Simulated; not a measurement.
# MoO6YSr2, r2SCAN: a self-consistent calculation at fixed positions

Program: an electronic-structure code (development build), plane waves with its own PAW datasets. The cell is a known structure type with other elements put in, at an estimated volume. It was generated, and needn't be a real material.

## Input

Lengths are in Å, energies in eV and positions fractional. Keys for the starting density, mixing and convergence are left out.

```yaml
crystal:
  lattice:
    - [0.0, 4.079006, 4.079006]
    - [4.079006, 0.0, 4.079006]
    - [4.079006, 4.079006, 0.0]
  atoms:
    - { symbol: Mo, position: [0.0, 0.0, 0.0], spin: 2.0 }
    - { symbol: O, position: [0.75, 0.25, 0.25] }
    - { symbol: O, position: [0.25, 0.75, 0.25] }
    - { symbol: O, position: [0.25, 0.75, 0.75] }
    - { symbol: O, position: [0.75, 0.25, 0.75] }
    - { symbol: O, position: [0.25, 0.25, 0.75] }
    - { symbol: O, position: [0.75, 0.75, 0.25] }
    - { symbol: "Y", position: [0.5, 0.5, 0.5] }
    - { symbol: Sr, position: [0.25, 0.25, 0.25] }
    - { symbol: Sr, position: [0.75, 0.75, 0.75] }
kpoints:
  mp_grid: { grid: [4, 4, 4], shift: [0.0, 0.0, 0.0] }
magnetization:
  spin_polarized: true
scf:
  occupations: { method: fermi_dirac }
hamiltonian:
  pseudopotentials: { kind: paw }
  xc: r2scan
basis:
  ecutwfc: 500
```

## Result

- Free energy: -19361.7599 eV per cell, -1936.1760 eV per atom (its zero depends on the PAW datasets)
- Energy extrapolated to zero smearing: -19361.7142 eV per cell
- Valence electrons: 81
- k-points at the start of the run: 8
- Spin: collinear
- Total spin moment of the cell: about 1.0 μB

Electrons near each atom are the smooth valence density's integral over a sphere (radii in Å: Mo 1.40, O 0.95, Y 1.40, Sr 1.40). The spheres may overlap, only waves up to 11 Å⁻¹ are summed, and the values aren't ionic charges. The spin moments are the program's own, from other spheres that don't overlap.

| Atom | Electrons | Spin moment, μB |
|---|---|---|
| Mo 1 | 12.89 | 0.61 |
| O 2 | 5.76 | -0.01 |
| O 3 | 5.76 | -0.01 |
| O 4 | 5.76 | -0.01 |
| O 5 | 5.76 | -0.01 |
| O 6 | 5.76 | -0.01 |
| O 7 | 5.76 | -0.01 |
| Y 8 | 10.00 | 0.01 |
| Sr 9 | 7.97 | 0.00 |
| Sr 10 | 7.97 | 0.00 |

Long-wave Fourier components of the smooth valence density, as the integral over the cell of the density times exp(-iG·r), in electrons:

| h k l | d, Å | Re | Im |
|---|---|---|---|
| 0 0 1 | 4.710 | 2.60 | 0.00 |
| 0 1 0 | 4.710 | 2.60 | 0.00 |
| 1 0 0 | 4.710 | 2.60 | 0.00 |
| 1 1 1 | 4.710 | 2.60 | 0.00 |
| 0 1 1 | 4.079 | 14.9 | 0.00 |
| 1 0 1 | 4.079 | 14.9 | 0.00 |
| 1 1 0 | 4.079 | 14.9 | 0.00 |
| 0 1 -1 | 2.884 | 12.2 | 0.00 |
| 1 0 -1 | 2.884 | 12.2 | 0.00 |
| 1 1 2 | 2.884 | 12.2 | 0.00 |
| 1 2 1 | 2.884 | 12.2 | 0.00 |
| 1 -1 0 | 2.884 | 12.2 | 0.00 |
| 2 1 1 | 2.884 | 12.2 | 0.00 |
| 0 1 2 | 2.460 | 1.79 | 0.00 |

This state isn't known to be the ground state.
